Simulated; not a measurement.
# Hg2Li2, r2SCAN: a self-consistent calculation at fixed positions

Program: an electronic-structure code (development build), plane waves with its own PAW datasets. The cell is a known structure type with other elements put in, at an estimated volume. It was generated, and needn't be a real material.

## Input

Lengths are in Å, energies in eV and positions fractional. Keys for the starting density, mixing and convergence are left out.

```yaml
crystal:
  lattice:
    - [0.0, 4.007352, 0.0]
    - [4.007352, 0.0, 0.0]
    - [2.003676, 2.003676, -4.782968]
  atoms:
    - { symbol: Hg, position: [0.116, 0.116, 0.768] }
    - { symbol: Hg, position: [0.884, 0.884, 0.232] }
    - { symbol: Li, position: [0.347, 0.347, 0.306] }
    - { symbol: Li, position: [0.653, 0.653, 0.694] }
kpoints:
  mp_grid: { grid: [5, 5, 4], shift: [0.5, 0.5, 0.5] }
magnetization:
  spin_polarized: false
scf:
  occupations: { method: fermi_dirac, width: 0.029 }
  lower_state_search: "off"
hamiltonian:
  pseudopotentials: { kind: paw }
  xc: r2scan
basis:
  ecutwfc: 500
```

## Result

- Free energy: -28064.0550 eV per cell, -7016.0138 eV per atom (its zero depends on the PAW datasets)
- Energy extrapolated to zero smearing: -28064.0532 eV per cell
- Valence electrons: 46
- k-points at the start of the run: 30
- Spin: not polarised

Electrons near each atom are the smooth valence density's integral over a sphere (radii in Å: Hg 1.40, Li 1.40). The spheres may overlap, only waves up to 11 Å⁻¹ are summed, and the values aren't ionic charges.

| Atom | Electrons |
|---|---|
| Hg 1 | 19.01 |
| Hg 2 | 19.01 |
| Li 3 | 2.99 |
| Li 4 | 2.99 |

Long-wave Fourier components of the smooth valence density, as the integral over the cell of the density times exp(-iG·r), in electrons:

| h k l | d, Å | Re | Im |
|---|---|---|---|
| 0 0 1 | 4.783 | 1.98 | 0.00 |
| 0 1 0 | 3.696 | 19.3 | 0.00 |
| 0 1 1 | 3.696 | 19.3 | 0.00 |
| 1 0 0 | 3.696 | 19.3 | 0.00 |
| 1 0 1 | 3.696 | 19.3 | 0.00 |
| 1 1 1 | 2.834 | 27.2 | 0.00 |
| 1 -1 0 | 2.834 | 27.2 | 0.00 |
| 0 1 2 | 2.495 | -8.88 | 0.00 |
| 0 1 -1 | 2.495 | -8.88 | 0.00 |
| 1 0 2 | 2.495 | -8.88 | 0.00 |
| 1 0 -1 | 2.495 | -8.88 | 0.00 |
| 1 1 0 | 2.438 | 1.08 | 0.00 |
| 1 1 2 | 2.438 | 1.08 | 0.00 |
| 1 -1 1 | 2.438 | 1.08 | 0.00 |

This state isn't known to be the ground state.
